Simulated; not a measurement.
# Ru2CdSnS4, a composed functional: a self-consistent calculation at fixed positions

Program: an electronic-structure code (development build), plane waves with its own PAW datasets. The cell is a known structure type with other elements put in, then strained and with its atoms displaced. It was generated, and needn't be a real material.

## Input

Lengths are in Å, energies in eV and positions fractional. Keys for the starting density, mixing and convergence are left out.

```yaml
crystal:
  lattice:
    - [0.007444, 5.648809, -0.043111]
    - [5.544637, 0.007444, 0.01562]
    - [2.760447, 2.871163, -5.515348]
  atoms:
    - { symbol: Ru, position: [0.985554, 0.985349, 0.018324] }
    - { symbol: Ru, position: [0.763683, 0.2266, 0.508245] }
    - { symbol: Cd, position: [0.242834, 0.745024, 0.497743] }
    - { symbol: Sn, position: [0.504826, 0.511477, 0.965259] }
    - { symbol: S, position: [0.378963, 0.929313, 0.725607] }
    - { symbol: S, position: [0.120484, 0.118623, 0.243441] }
    - { symbol: S, position: [0.881227, 0.375418, 0.730707] }
    - { symbol: S, position: [0.63216, 0.668435, 0.24863] }
kpoints:
  mp_grid: { grid: [4, 4, 3], shift: [0.0, 0.0, 0.0] }
magnetization:
  spin_polarized: false
scf:
  occupations: { method: tetrahedron }
  lower_state_search: "off"
hamiltonian:
  pseudopotentials: { kind: paw }
  xc: { exchange: pbe, correlation: none }
basis:
  ecutwfc: 420
```

## Result

- Free energy: -29303.9665 eV per cell, -3662.9958 eV per atom (its zero depends on the PAW datasets)
- Valence electrons: 90
- k-points at the start of the run: 26
- Spin: not polarised

Electrons near each atom are the smooth valence density's integral over a sphere (radii in Å: Ru 1.40, Cd 1.40, Sn 1.40, S 1.32). The spheres may overlap, only waves up to 11 Å⁻¹ are summed, and the values aren't ionic charges.

| Atom | Electrons |
|---|---|
| Ru 1 | 15.24 |
| Ru 2 | 15.20 |
| Cd 3 | 19.06 |
| Sn 4 | 12.31 |
| S 5 | 5.59 |
| S 6 | 5.60 |
| S 7 | 5.60 |
| S 8 | 5.60 |

Long-wave Fourier components of the smooth valence density, as its integral over the cell times exp(-iG·r), in electrons:

| h k l | d, Å | Re | Im |
|---|---|---|---|
| 0 0 1 | 5.501 | -7.34 | 1.26 |
| 1 0 1 | 5.057 | -0.06 | 1.37 |
| 1 0 0 | 4.994 | 4.19 | -2.12 |
| 0 1 0 | 4.963 | 5.40 | 5.62 |
| 0 1 1 | 4.940 | 3.65 | -5.98 |
| 1 1 1 | 3.962 | -5.69 | 0.64 |
| 1 -1 0 | 3.951 | -5.37 | 2.70 |
| 1 -1 1 | 3.232 | 44.7 | -12.9 |
| 1 1 2 | 3.225 | 42.6 | 14.9 |
| 1 1 0 | 3.205 | 40.8 | -8.62 |
| 1 -1 -1 | 3.187 | 41.9 | 9.28 |
| 1 0 2 | 3.098 | 4.60 | -8.83 |
| 0 1 -1 | 3.067 | -1.38 | 0.57 |
| 1 0 -1 | 3.054 | 0.87 | 7.92 |

This state isn't known to be the ground state.
